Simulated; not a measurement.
# Ge2Pr2, PBE: a self-consistent calculation at fixed positions

Program: an electronic-structure code (development build), plane waves with its own PAW datasets. The cell is strained, with displaced atoms. It was generated, and needn't be a real material.

## Input

Lengths are in Å, energies in eV and positions fractional. Keys for the starting density, mixing and convergence are left out.

```yaml
crystal:
  lattice:
    - [4.573704, -0.0638, -0.105734]
    - [2.365982, -5.802301, -0.111115]
    - [0.096045, -0.04266, -4.112446]
  atoms:
    - { symbol: Ge, position: [0.081737, 0.83103, 0.773] }
    - { symbol: Ge, position: [0.974919, 0.142581, 0.341064] }
    - { symbol: Pr, position: [0.377603, 0.243682, 0.757741] }
    - { symbol: Pr, position: [0.585549, 0.721701, 0.287807] }
kpoints:
  mp_grid: { grid: [4, 3, 5], shift: [0.5, 0.5, 0.0] }
magnetization:
  spin_polarized: true
scf:
  occupations: { method: fermi_dirac }
hamiltonian:
  pseudopotentials: { kind: paw }
  xc: pbe
basis:
  ecutwfc: 420
```

## Result

- Free energy: -22461.6511 eV per cell, -5615.4128 eV per atom (its zero depends on the PAW datasets)
- Energy extrapolated to zero smearing: -22461.4575 eV per cell
- Valence electrons: 54
- k-points at the start of the run: 30
- Spin: collinear
- Total spin moment of the cell: about 5.4 μB

Electrons near each atom are the smooth valence density's integral over a sphere (radii in Å: Ge 1.40, Pr 1.40). The spheres may overlap, only waves up to 11 Å⁻¹ are summed, and the values aren't ionic charges. The spin moments are the program's own, from other spheres that don't overlap.

| Atom | Electrons | Spin moment, μB |
|---|---|---|
| Ge 1 | 12.98 | 0.00 |
| Ge 2 | 13.02 | 0.00 |
| Pr 3 | 10.45 | 2.23 |
| Pr 4 | 10.45 | 2.23 |

Long-wave Fourier components of the smooth valence density, as the integral over the cell of the density times exp(-iG·r), in electrons:

| h k l | d, Å | Re | Im |
|---|---|---|---|
| 0 1 0 | 5.768 | 12.6 | 1.01 |
| 1 1 0 | 4.287 | 9.34 | -3.82 |
| 1 0 0 | 4.209 | 8.23 | -5.35 |
| 0 0 1 | 4.109 | -6.04 | 1.91 |
| 0 1 1 | 3.378 | -5.48 | 4.81 |
| 0 1 -1 | 3.316 | 0.71 | 2.97 |
| 1 1 1 | 3.044 | -22.2 | 5.79 |
| 1 0 1 | 2.993 | 9.61 | -1.41 |
| 1 2 0 | 2.982 | 8.09 | 3.17 |
| 1 -1 0 | 2.904 | 11.6 | -1.20 |
| 1 1 -1 | 2.894 | 16.4 | 5.45 |
| 1 0 -1 | 2.889 | -15.1 | -3.18 |
| 0 2 0 | 2.884 | -17.5 | -3.47 |
| 1 2 1 | 2.467 | -19.9 | 5.07 |

This state isn't known to be the ground state. An open f shell has many self-consistent states, and a run often ends in a higher one.
